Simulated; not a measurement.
# VH5, r2SCAN50: a self-consistent calculation at fixed positions

Program: an electronic-structure code (development build), plane waves with its own PAW datasets. The system is an isolated atom, molecule or cluster in a periodic box.

## Input

Lengths are in Å, energies in eV and positions fractional. Keys for the starting density, mixing and convergence are left out.

```yaml
crystal:
  lattice:
    - [14.350377, 0.0, 0.0]
    - [0.0, 14.350377, 0.0]
    - [0.0, 0.0, 14.350377]
  atoms:
    - { symbol: V, position: [0.5, 0.5, 0.5], spin: 2 }
    - { symbol: H, position: [0.631795474, 0.5, 0.5] }
    - { symbol: H, position: [0.434102263, 0.614138229, 0.5] }
    - { symbol: H, position: [0.434102263, 0.385861771, 0.5] }
    - { symbol: H, position: [0.5, 0.5, 0.631795474] }
    - { symbol: H, position: [0.5, 0.5, 0.368204526] }
kpoints:
  mp_grid: { grid: [1, 1, 1], shift: [0, 0, 0] }
magnetization:
  spin_polarized: true
scf:
  occupations: { method: gaussian, width: 0.112 }
hamiltonian:
  pseudopotentials: { kind: paw }
  xc: r2scan50
basis:
  ecutwfc: 500
```

## Result

- Free energy: -2986.7069 eV per cell, -497.7845 eV per atom (its zero depends on the PAW datasets)
- Energy extrapolated to zero smearing: -2986.7069 eV per cell
- Valence electrons: 18
- k-points at the start of the run: 1
- Spin: collinear
- Total spin moment of the cell: about 0.0 μB

Electrons near each atom are the smooth valence density's integral over a sphere (radii in Å: V 1.40, H 0.66). The spheres may overlap, only waves up to 11 Å⁻¹ are summed, and the values aren't ionic charges. The spin moments are the program's own, from other spheres that don't overlap.

| Atom | Electrons | Spin moment, μB |
|---|---|---|
| V 1 | 11.75 | 1.68 |
| H 2 | 0.59 | -0.20 |
| H 3 | 0.59 | -0.21 |
| H 4 | 0.59 | -0.20 |
| H 5 | 0.52 | -0.48 |
| H 6 | 0.52 | -0.48 |

Long-wave Fourier components of the smooth valence density, as its integral over the cell times exp(-iG·r), in electrons:

| h k l | d, Å | Re | Im |
|---|---|---|---|
| 0 0 1 | 14.350 | -17.0 | 0.00 |
| 0 1 0 | 14.350 | -17.0 | 0.00 |
| 1 0 0 | 14.350 | -17.0 | -0.08 |
| 0 1 1 | 10.147 | 16.0 | 0.01 |
| 0 1 -1 | 10.147 | 16.0 | 0.01 |
| 1 0 1 | 10.147 | 16.0 | 0.07 |
| 1 0 -1 | 10.147 | 16.0 | 0.07 |
| 1 1 0 | 10.147 | 16.1 | -0.15 |
| 1 -1 0 | 10.147 | 16.1 | -0.15 |
| 1 1 1 | 8.285 | -15.2 | 0.14 |
| 1 1 -1 | 8.285 | -15.2 | 0.14 |
| 1 -1 1 | 8.285 | -15.2 | 0.15 |
| 1 -1 -1 | 8.285 | -15.2 | 0.15 |
| 0 0 2 | 7.175 | 14.5 | 0.00 |

This state isn't known to be the ground state.
